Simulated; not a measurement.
# I4Hg2Ag2, a composed functional: a self-consistent calculation at fixed positions

Program: an electronic-structure code (development build), plane waves with its own PAW datasets. The cell is a known structure type with other elements put in, at an estimated volume. It was generated, and needn't be a real material.

## Input

Lengths are in Å, energies in eV and positions fractional. Keys for the starting density, mixing and convergence are left out.

```yaml
crystal:
  lattice:
    - [-4.124391, 4.124391, 3.78811]
    - [4.124391, -4.124391, 3.78811]
    - [4.124391, 4.124391, -3.78811]
  atoms:
    - { symbol: I, position: [0.682, 0.182, 0.864] }
    - { symbol: I, position: [0.182, 0.318, 0.5] }
    - { symbol: I, position: [0.318, 0.818, 0.136] }
    - { symbol: I, position: [0.818, 0.682, 0.5] }
    - { symbol: Hg, position: [0.25, 0.25, 0.0] }
    - { symbol: Hg, position: [0.75, 0.75, 0.0] }
    - { symbol: Ag, position: [0.25, 0.75, 0.5] }
    - { symbol: Ag, position: [0.75, 0.25, 0.5] }
kpoints:
  mp_grid: { grid: [3, 3, 3], shift: [0.0, 0.0, 0.0] }
magnetization:
  spin_polarized: false
scf:
  occupations: { method: fermi_dirac }
  lower_state_search: "off"
hamiltonian:
  pseudopotentials: { kind: paw }
  xc: { exchange: { rpw86: 0.66, slater: 0.34 }, correlation: lda }
basis:
  ecutwfc: 420
```

## Result

- Free energy: -73021.7681 eV per cell, -9127.7210 eV per atom (its zero depends on the PAW datasets)
- Energy extrapolated to zero smearing: -73021.6853 eV per cell
- Valence electrons: 146
- k-points at the start of the run: 6
- Spin: not polarised

Electrons near each atom are the smooth valence density's integral over a sphere (radii in Å: I 1.40, Hg 1.40, Ag 1.40). The spheres may overlap, only waves up to 11 Å⁻¹ are summed, and the values aren't ionic charges.

| Atom | Electrons |
|---|---|
| I 1 | 15.05 |
| I 2 | 15.05 |
| I 3 | 15.05 |
| I 4 | 15.05 |
| Hg 5 | 18.42 |
| Hg 6 | 18.42 |
| Ag 7 | 17.98 |
| Ag 8 | 17.98 |

Long-wave Fourier components of the smooth valence density, as its integral over the cell times exp(-iG·r), in electrons:

| h k l | d, Å | Re | Im |
|---|---|---|---|
| 0 0 1 | 5.833 | -8.81 | 0.00 |
| 1 -1 0 | 5.833 | -8.81 | 0.00 |
| 1 -1 1 | 4.124 | 27.8 | 0.00 |
| 1 -1 -1 | 4.124 | 27.8 | 0.00 |
| 1 1 -1 | 3.788 | -10.4 | 0.00 |
| 1 -2 0 | 3.317 | -30.1 | 0.00 |
| 1 -2 1 | 3.317 | 30.1 | 0.00 |
| 2 -1 0 | 3.317 | 30.1 | 0.00 |
| 2 -1 -1 | 3.317 | -30.1 | 0.00 |
| 0 1 1 | 3.317 | 30.1 | 0.00 |
| 0 1 -2 | 3.317 | -30.1 | 0.00 |
| 1 0 1 | 3.317 | -30.1 | 0.00 |
| 1 0 -2 | 3.317 | 30.1 | 0.00 |
| 0 2 -1 | 3.177 | -7.18 | 0.00 |

This state isn't known to be the ground state.
